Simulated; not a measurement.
# Tb2As4Cu2, RPBE: a self-consistent calculation at fixed positions

Program: an electronic-structure code (development build), plane waves with its own PAW datasets. The cell is a slab in vacuum. It was generated, and needn't be a real material.

## Input

Lengths are in Å, energies in eV and positions fractional. Keys for the starting density, mixing and convergence are left out.

```yaml
crystal:
  lattice:
    - [10.684733, 0.0, 0.0]
    - [0.120774, -3.834903, 0.0]
    - [0.0, 0.0, 19.69642589]
  atoms:
    - { symbol: Tb, position: [0.105914, 0.253007, 0.56511591] }
    - { symbol: Tb, position: [0.643813, 0.735705, 0.56844962] }
    - { symbol: As, position: [0.903141, 0.731175, 0.52619497] }
    - { symbol: As, position: [0.983337, 0.287975, 0.43159209] }
    - { symbol: As, position: [0.271442, 0.767395, 0.49478554] }
    - { symbol: As, position: [0.625247, 0.225239, 0.45683954] }
    - { symbol: Cu, position: [0.494683, 0.757749, 0.43155038] }
    - { symbol: Cu, position: [0.415314, 0.22158, 0.52597823] }
kpoints:
  mp_grid: { grid: [2, 5, 1], shift: [0.5, 0.5, 0.0] }
magnetization:
  spin_polarized: false
scf:
  occupations: { method: fermi_dirac }
  lower_state_search: "off"
hamiltonian:
  pseudopotentials: { kind: paw }
  xc: rpbe
efield:
  axis: 3
  dipole_correction: true
basis:
  ecutwfc: 420
```

## Result

- Free energy: -52608.3070 eV per cell, -6576.0384 eV per atom (its zero depends on the PAW datasets)
- Energy extrapolated to zero smearing: -52607.4450 eV per cell
- Valence electrons: 136
- k-points at the start of the run: 5
- Spin: not polarised

Electrons near each atom are the smooth valence density's integral over a sphere (radii in Å: Tb 1.40, As 1.40, Cu 1.40). The spheres may overlap, only waves up to 11 Å⁻¹ are summed, and the values aren't ionic charges.

| Atom | Electrons |
|---|---|
| Tb 1 | 16.88 |
| Tb 2 | 16.88 |
| As 3 | 13.95 |
| As 4 | 13.66 |
| As 5 | 13.96 |
| As 6 | 14.05 |
| Cu 7 | 18.38 |
| Cu 8 | 18.41 |

Long-wave Fourier components of the smooth valence density, as its integral over the cell times exp(-iG·r), in electrons:

| h k l | d, Å | Re | Im |
|---|---|---|---|
| 0 0 1 | 19.696 | -127 | 2.10 |
| 1 0 0 | 10.679 | -17.4 | -1.31 |
| 0 0 2 | 9.848 | 103 | -3.87 |
| 1 0 1 | 9.388 | 18.1 | 6.94 |
| 1 0 -1 | 9.388 | 15.3 | -2.63 |
| 1 0 2 | 7.240 | -17.4 | -13.3 |
| 1 0 -2 | 7.240 | -11.9 | 4.43 |
| 0 0 3 | 6.566 | -70.1 | 5.33 |
| 1 0 3 | 5.593 | 15.7 | 18.9 |
| 1 0 -3 | 5.593 | 7.44 | -4.13 |
| 2 0 0 | 5.340 | 30.1 | -8.76 |
| 2 0 1 | 5.154 | -21.2 | -3.49 |
| 2 0 -1 | 5.154 | -33.0 | 16.1 |
| 0 0 4 | 4.924 | 34.8 | -6.70 |

This state isn't known to be the ground state.
